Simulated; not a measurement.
# Al8Sr2, a composed functional: a self-consistent calculation at fixed positions

Program: an electronic-structure code (development build), plane waves with its own PAW datasets. The cell is a slab in vacuum. It was generated, and needn't be a real material.

## Input

Lengths are in Å, energies in eV and positions fractional. Keys for the starting density, mixing and convergence are left out.

```yaml
crystal:
  lattice:
    - [4.41653, 0.0, 0.0]
    - [-0.046513, 4.409995, 0.0]
    - [0.0, 0.0, 18.271831]
  atoms:
    - { symbol: Al, position: [0.806526, 0.311931, 0.03969] }
    - { symbol: Al, position: [0.311653, 0.799796, 0.337233] }
    - { symbol: Al, position: [0.309573, 0.778123, 0.028295] }
    - { symbol: Al, position: [0.781233, 0.301796, 0.342876] }
    - { symbol: Al, position: [0.871069, 0.764128, 0.258142] }
    - { symbol: Al, position: [0.313172, 0.294731, 0.553529] }
    - { symbol: Al, position: [0.825706, 0.849274, 0.120299] }
    - { symbol: Al, position: [0.30393, 0.342604, 0.433027] }
    - { symbol: Sr, position: [0.382751, 0.284703, 0.193876] }
    - { symbol: Sr, position: [0.769593, 0.792522, 0.49733] }
kpoints:
  mp_grid: { grid: [4, 4, 1], shift: [0.0, 0.5, 0.0] }
magnetization:
  spin_polarized: false
scf:
  occupations: { method: fermi_dirac }
  lower_state_search: "off"
hamiltonian:
  pseudopotentials: { kind: paw }
  xc: { exchange: { b88: 0.87, rpw86: 0.13 }, correlation: pbe }
basis:
  ecutwfc: 420
```

## Result

- Free energy: -11447.3746 eV per cell, -1144.7375 eV per atom (its zero depends on the PAW datasets)
- Energy extrapolated to zero smearing: -11447.2852 eV per cell
- Valence electrons: 44
- k-points at the start of the run: 8
- Spin: not polarised

Electrons near each atom are the smooth valence density's integral over a sphere (radii in Å: Al 1.40, Sr 1.40). The spheres may overlap, only waves up to 11 Å⁻¹ are summed, and the values aren't ionic charges.

| Atom | Electrons |
|---|---|
| Al 1 | 1.85 |
| Al 2 | 2.06 |
| Al 3 | 1.76 |
| Al 4 | 2.02 |
| Al 5 | 2.24 |
| Al 6 | 2.01 |
| Al 7 | 2.17 |
| Al 8 | 2.29 |
| Sr 9 | 8.10 |
| Sr 10 | 8.08 |

Long-wave Fourier components of the smooth valence density, as its integral over the cell times exp(-iG·r), in electrons:

| h k l | d, Å | Re | Im |
|---|---|---|---|
| 0 0 1 | 18.272 | -7.22 | -20.4 |
| 0 0 2 | 9.136 | 5.80 | -4.95 |
| 0 0 3 | 6.091 | -10.4 | 0.73 |
| 0 0 4 | 4.568 | 8.07 | 2.33 |
| 1 0 0 | 4.416 | -3.80 | 1.81 |
| 0 1 0 | 4.410 | -0.23 | 0.00 |
| 1 0 1 | 4.293 | -3.10 | -1.41 |
| 1 0 -1 | 4.293 | 1.11 | -8.03 |
| 0 1 1 | 4.287 | -4.51 | -4.35 |
| 0 1 -1 | 4.287 | 2.98 | -6.14 |
| 1 0 2 | 3.976 | 1.18 | 8.91 |
| 1 0 -2 | 3.976 | 4.40 | 4.43 |
| 0 1 2 | 3.971 | -1.65 | 7.71 |
| 0 1 -2 | 3.971 | 4.89 | 7.74 |

This state isn't known to be the ground state.
